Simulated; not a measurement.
# O2Pa2Br6, a composed functional: a self-consistent calculation at fixed positions

Program: an electronic-structure code (development build), plane waves with its own PAW datasets. The cell matches entry 2106490 of the Crystallography Open Database, at 0.980 times its volume per atom.

## Input

Lengths are in Å, energies in eV and positions fractional. Keys for the starting density, mixing and convergence are left out.

```yaml
crystal:
  lattice:
    - [0.0, 3.844301, 0.0]
    - [8.397181, -1.922151, 0.0]
    - [3.721454, 0.0, -8.489798]
  atoms:
    - { symbol: O, position: [0.731, 0.462, 0.579] }
    - { symbol: O, position: [0.269, 0.538, 0.421] }
    - { symbol: Pa, position: [0.196, 0.392, 0.6849] }
    - { symbol: Pa, position: [0.804, 0.608, 0.3151] }
    - { symbol: Br, position: [0.33, 0.66, 0.7505] }
    - { symbol: Br, position: [0.67, 0.34, 0.2495] }
    - { symbol: Br, position: [0.6169, 0.2338, 0.9341] }
    - { symbol: Br, position: [0.3831, 0.7662, 0.0659] }
    - { symbol: Br, position: [0.0479, 0.0958, 0.6497] }
    - { symbol: Br, position: [0.9521, 0.9042, 0.3503] }
kpoints:
  mp_grid: { grid: [5, 3, 2], shift: [0.0, 0.0, 0.0] }
magnetization:
  spin_polarized: false
scf:
  occupations: { method: cold, width: 0.0353 }
  lower_state_search: "off"
hamiltonian:
  pseudopotentials: { kind: paw }
  xc: { exchange: r2scan, correlation: pbe }
basis:
  ecutwfc: 500
```

## Result

- Free energy: -45219.9547 eV per cell, -4521.9955 eV per atom (its zero depends on the PAW datasets)
- Energy extrapolated to zero smearing: -45219.9547 eV per cell
- Valence electrons: 80
- k-points at the start of the run: 16
- Spin: not polarised

Electrons near each atom are the smooth valence density's integral over a sphere (radii in Å: O 0.95, Pa 1.40, Br 1.40). The spheres may overlap, only waves up to 11 Å⁻¹ are summed, and the values aren't ionic charges.

| Atom | Electrons |
|---|---|
| O 1 | 5.90 |
| O 2 | 5.90 |
| Pa 3 | 9.87 |
| Pa 4 | 9.87 |
| Br 5 | 6.20 |
| Br 6 | 6.20 |
| Br 7 | 6.16 |
| Br 8 | 6.16 |
| Br 9 | 6.16 |
| Br 10 | 6.16 |

Long-wave Fourier components of the smooth valence density, as its integral over the cell times exp(-iG·r), in electrons:

| h k l | d, Å | Re | Im |
|---|---|---|---|
| 0 0 1 | 8.490 | -14.9 | 0.00 |
| 0 1 0 | 7.691 | -23.0 | 0.00 |
| 0 1 1 | 7.355 | 25.1 | 0.00 |
| 0 1 -1 | 4.818 | -0.55 | 0.00 |
| 0 1 2 | 4.574 | -1.42 | 0.00 |
| 0 0 2 | 4.245 | -10.1 | 0.00 |
| 0 2 1 | 4.192 | -18.6 | 0.00 |
| 0 2 0 | 3.845 | 3.33 | 0.00 |
| 1 0 0 | 3.730 | 0.91 | 0.00 |
| 1 -1 0 | 3.730 | 0.91 | 0.00 |
| 0 2 2 | 3.678 | 7.19 | 0.00 |
| 1 0 1 | 3.544 | 2.16 | 0.00 |
| 1 -1 -1 | 3.544 | 2.16 | 0.00 |
| 1 -1 1 | 3.298 | -19.3 | 0.00 |

This state isn't known to be the ground state.
